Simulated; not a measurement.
# Pb3Te2O10, PBE: a self-consistent calculation at fixed positions

Program: an electronic-structure code (development build), plane waves with its own PAW datasets. The cell is a crystal's, with a point defect. It was generated, and needn't be a real material.

## Input

Lengths are in Å, energies in eV and positions fractional. Keys for the starting density, mixing and convergence are left out.

```yaml
crystal:
  lattice:
    - [-0.016071, 5.785482, -0.111691]
    - [6.449485, -2.911162, -0.02324]
    - [-2.259703, 3.021544, -6.488731]
  atoms:
    - { symbol: Pb, position: [0.266867, 0.876173, 0.315992] }
    - { symbol: Pb, position: [0.590488, 0.043982, 0.814097] }
    - { symbol: Pb, position: [0.639964, 0.492691, 0.288762] }
    - { symbol: Te, position: [0.958461, 0.71008, 0.823845] }
    - { symbol: Te, position: [0.982357, 0.227364, 0.298886] }
    - { symbol: O, position: [0.637573, 0.490345, 0.959887] }
    - { symbol: O, position: [0.883718, 0.979087, 0.422602] }
    - { symbol: O, position: [0.215634, 0.902534, 0.668038] }
    - { symbol: O, position: [0.001757, 0.403418, 0.196216] }
    - { symbol: O, position: [0.094823, 0.473765, 0.558422] }
    - { symbol: O, position: [0.854622, 0.996194, 0.046609] }
    - { symbol: O, position: [0.572598, 0.250302, 0.471309] }
    - { symbol: O, position: [0.204255, 0.731339, 0.98349] }
    - { symbol: O, position: [0.277185, 0.202819, 0.156824] }
    - { symbol: O, position: [0.767737, 0.689086, 0.63624] }
kpoints:
  mp_grid: { grid: [4, 3, 3], shift: [0.5, 0.5, 0.0] }
magnetization:
  spin_polarized: false
scf:
  occupations: { method: cold, width: 0.1775 }
  lower_state_search: "off"
hamiltonian:
  pseudopotentials: { kind: paw }
  xc: pbe
total_charge: -1
basis:
  ecutwfc: 420
```

## Result

- Free energy: -55329.7929 eV per cell, -3688.6529 eV per atom (its zero depends on the PAW datasets)
- Energy extrapolated to zero smearing: -55329.7961 eV per cell
- Valence electrons: 135
- k-points at the start of the run: 18
- Spin: not polarised

Electrons near each atom are the smooth valence density's integral over a sphere (radii in Å: Pb 1.40, Te 1.40, O 0.95). The spheres may overlap, only waves up to 11 Å⁻¹ are summed, and the values aren't ionic charges.

| Atom | Electrons |
|---|---|
| Pb 1 | 11.85 |
| Pb 2 | 11.78 |
| Pb 3 | 11.95 |
| Te 4 | 14.48 |
| Te 5 | 16.11 |
| O 6 | 5.52 |
| O 7 | 5.58 |
| O 8 | 5.66 |
| O 9 | 5.96 |
| O 10 | 5.66 |
| O 11 | 5.66 |
| O 12 | 5.49 |
| O 13 | 5.53 |
| O 14 | 6.03 |
| O 15 | 5.54 |

Long-wave Fourier components of the smooth valence density, as its integral over the cell times exp(-iG·r), in electrons:

| h k l | d, Å | Re | Im |
|---|---|---|---|
| 0 0 1 | 6.457 | -1.81 | -14.2 |
| 0 1 0 | 6.106 | 5.14 | 3.60 |
| 0 1 -1 | 5.373 | 28.4 | 0.95 |
| 1 -1 1 | 5.147 | 14.8 | -12.2 |
| 1 0 0 | 5.038 | 18.9 | 8.76 |
| 1 0 1 | 4.692 | -9.34 | -3.96 |
| 1 -1 0 | 4.570 | -8.31 | -17.5 |
| 0 1 1 | 3.864 | -25.9 | 11.4 |
| 1 -1 2 | 3.637 | 12.3 | -2.78 |
| 1 0 -1 | 3.506 | 5.89 | 6.05 |
| 1 -2 1 | 3.456 | 7.68 | 9.53 |
| 1 1 0 | 3.439 | 4.56 | -3.04 |
| 0 1 -2 | 3.325 | 1.12 | -4.62 |
| 0 0 2 | 3.228 | -17.2 | 15.8 |

This state isn't known to be the ground state.
